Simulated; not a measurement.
# Ba2CoO6W, BLYP: a self-consistent calculation at fixed positions

Program: an electronic-structure code (development build), plane waves with its own PAW datasets. The cell is strained, with displaced atoms. It was generated, and needn't be a real material.

## Input

Lengths are in Å, energies in eV and positions fractional. Keys for the starting density, mixing and convergence are left out.

```yaml
crystal:
  lattice:
    - [0.028713, 3.910494, 4.025028]
    - [4.040658, -0.01544, 4.069182]
    - [4.006291, 3.920281, 0.018926]
  atoms:
    - { symbol: Ba, position: [0.276763, 0.230594, 0.2276] }
    - { symbol: Ba, position: [0.742567, 0.755432, 0.742293] }
    - { symbol: Co, position: [0.999754, 0.000395, 0.001846] }
    - { symbol: O, position: [0.735114, 0.257601, 0.257944] }
    - { symbol: O, position: [0.267506, 0.746417, 0.251806] }
    - { symbol: O, position: [0.249014, 0.735287, 0.746126] }
    - { symbol: O, position: [0.719847, 0.266956, 0.764653] }
    - { symbol: O, position: [0.268856, 0.25298, 0.721952] }
    - { symbol: O, position: [0.716264, 0.743301, 0.276396] }
    - { symbol: W, position: [0.52396, 0.503481, 0.4785] }
kpoints:
  mp_grid: { grid: [4, 4, 4], shift: [0.5, 0.5, 0.5] }
magnetization:
  spin_polarized: false
scf:
  occupations: { method: fermi_dirac }
  lower_state_search: "off"
hamiltonian:
  pseudopotentials: { kind: paw }
  xc: blyp
basis:
  ecutwfc: 420
```

## Result

- Free energy: -30903.2822 eV per cell, -3090.3282 eV per atom (its zero depends on the PAW datasets)
- Energy extrapolated to zero smearing: -30903.2069 eV per cell
- Valence electrons: 87
- k-points at the start of the run: 32
- Spin: not polarised

Electrons near each atom are the smooth valence density's integral over a sphere (radii in Å: Ba 1.40, Co 1.39, O 0.95, W 1.40). The spheres may overlap, only waves up to 11 Å⁻¹ are summed, and the values aren't ionic charges.

| Atom | Electrons |
|---|---|
| Ba 1 | 7.47 |
| Ba 2 | 7.45 |
| Co 3 | 16.69 |
| O 4 | 5.80 |
| O 5 | 5.79 |
| O 6 | 5.73 |
| O 7 | 5.79 |
| O 8 | 5.72 |
| O 9 | 5.89 |
| W 10 | 13.81 |

Long-wave Fourier components of the smooth valence density, as its integral over the cell times exp(-iG·r), in electrons:

| h k l | d, Å | Re | Im |
|---|---|---|---|
| 0 1 0 | 4.642 | 3.71 | 0.19 |
| 1 1 1 | 4.618 | 2.92 | 0.10 |
| 0 0 1 | 4.590 | 3.41 | -1.36 |
| 1 0 0 | 4.575 | -0.45 | 1.26 |
| 1 1 0 | 4.037 | 23.1 | -1.29 |
| 0 1 1 | 4.009 | 23.0 | -1.49 |
| 1 0 1 | 3.923 | 23.1 | 0.42 |
| 1 2 1 | 2.867 | 16.5 | -2.05 |
| 1 0 -1 | 2.823 | 16.1 | -2.78 |
| 0 1 -1 | 2.822 | 16.3 | -1.08 |
| 1 -1 0 | 2.806 | 16.1 | -2.06 |
| 2 1 1 | 2.805 | 16.3 | -1.15 |
| 1 1 2 | 2.802 | 15.9 | 2.50 |
| 1 2 0 | 2.442 | 6.68 | 1.12 |

This state isn't known to be the ground state.
